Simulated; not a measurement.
# Ge2S2U2, a composed functional: a self-consistent calculation at fixed positions

Program: an electronic-structure code (development build), plane waves with its own PAW datasets. The cell is a known structure type with other elements put in, at an estimated volume. It was generated, and needn't be a real material.

## Input

Lengths are in Å, energies in eV and positions fractional. Keys for the starting density, mixing and convergence are left out.

```yaml
crystal:
  lattice:
    - [3.875228, 0.0, 0.0]
    - [0.0, 3.875228, 0.0]
    - [0.0, 0.0, 8.11125]
  atoms:
    - { symbol: Ge, position: [0.0, 0.0, 0.0] }
    - { symbol: Ge, position: [0.5, 0.5, 0.0] }
    - { symbol: S, position: [0.5, 0.0, 0.65] }
    - { symbol: S, position: [0.0, 0.5, 0.35] }
    - { symbol: U, position: [0.5, 0.0, 0.265] }
    - { symbol: U, position: [0.0, 0.5, 0.735] }
kpoints:
  mp_grid: { grid: [5, 5, 3], shift: [0.0, 0.0, 0.5] }
magnetization:
  spin_polarized: false
scf:
  occupations: { method: gaussian, width: 0.0726 }
  lower_state_search: "off"
hamiltonian:
  pseudopotentials: { kind: paw }
  xc:
    exchange: { pbe: { weight: 1.0, kappa: 0.84, mu: 0.1036 } }
    correlation: lda
basis:
  ecutwfc: 420
```

## Result

- Free energy: -38245.1816 eV per cell, -6374.1969 eV per atom (its zero depends on the PAW datasets)
- Energy extrapolated to zero smearing: -38245.1585 eV per cell
- Valence electrons: 68
- k-points at the start of the run: 12
- Spin: not polarised

Electrons near each atom are the smooth valence density's integral over a sphere (radii in Å: Ge 1.40, S 1.32, U 1.40). The spheres may overlap, only waves up to 11 Å⁻¹ are summed, and the values aren't ionic charges.

| Atom | Electrons |
|---|---|
| Ge 1 | 13.22 |
| Ge 2 | 13.22 |
| S 3 | 5.42 |
| S 4 | 5.42 |
| U 5 | 10.90 |
| U 6 | 10.90 |

Long-wave Fourier components of the smooth valence density, as the integral over the cell of the density times exp(-iG·r), in electrons:

| h k l | d, Å | Re | Im |
|---|---|---|---|
| 0 0 1 | 8.111 | 17.8 | 0.00 |
| 0 0 2 | 4.056 | 4.00 | 0.00 |
| 0 1 1 | 3.497 | 0.00 | -8.24 |
| 0 1 -1 | 3.497 | 0.00 | 8.24 |
| 1 0 1 | 3.497 | 0.00 | 8.24 |
| 1 0 -1 | 3.497 | 0.00 | -8.24 |
| 0 1 2 | 2.802 | 0.00 | -2.77 |
| 0 1 -2 | 2.802 | 0.00 | 2.77 |
| 1 0 2 | 2.802 | 0.00 | 2.77 |
| 1 0 -2 | 2.802 | 0.00 | -2.77 |
| 1 1 0 | 2.740 | 4.83 | 0.00 |
| 1 -1 0 | 2.740 | 4.83 | 0.00 |
| 0 0 3 | 2.704 | 24.6 | 0.00 |
| 1 1 1 | 2.596 | 20.9 | 0.00 |

This state isn't known to be the ground state.
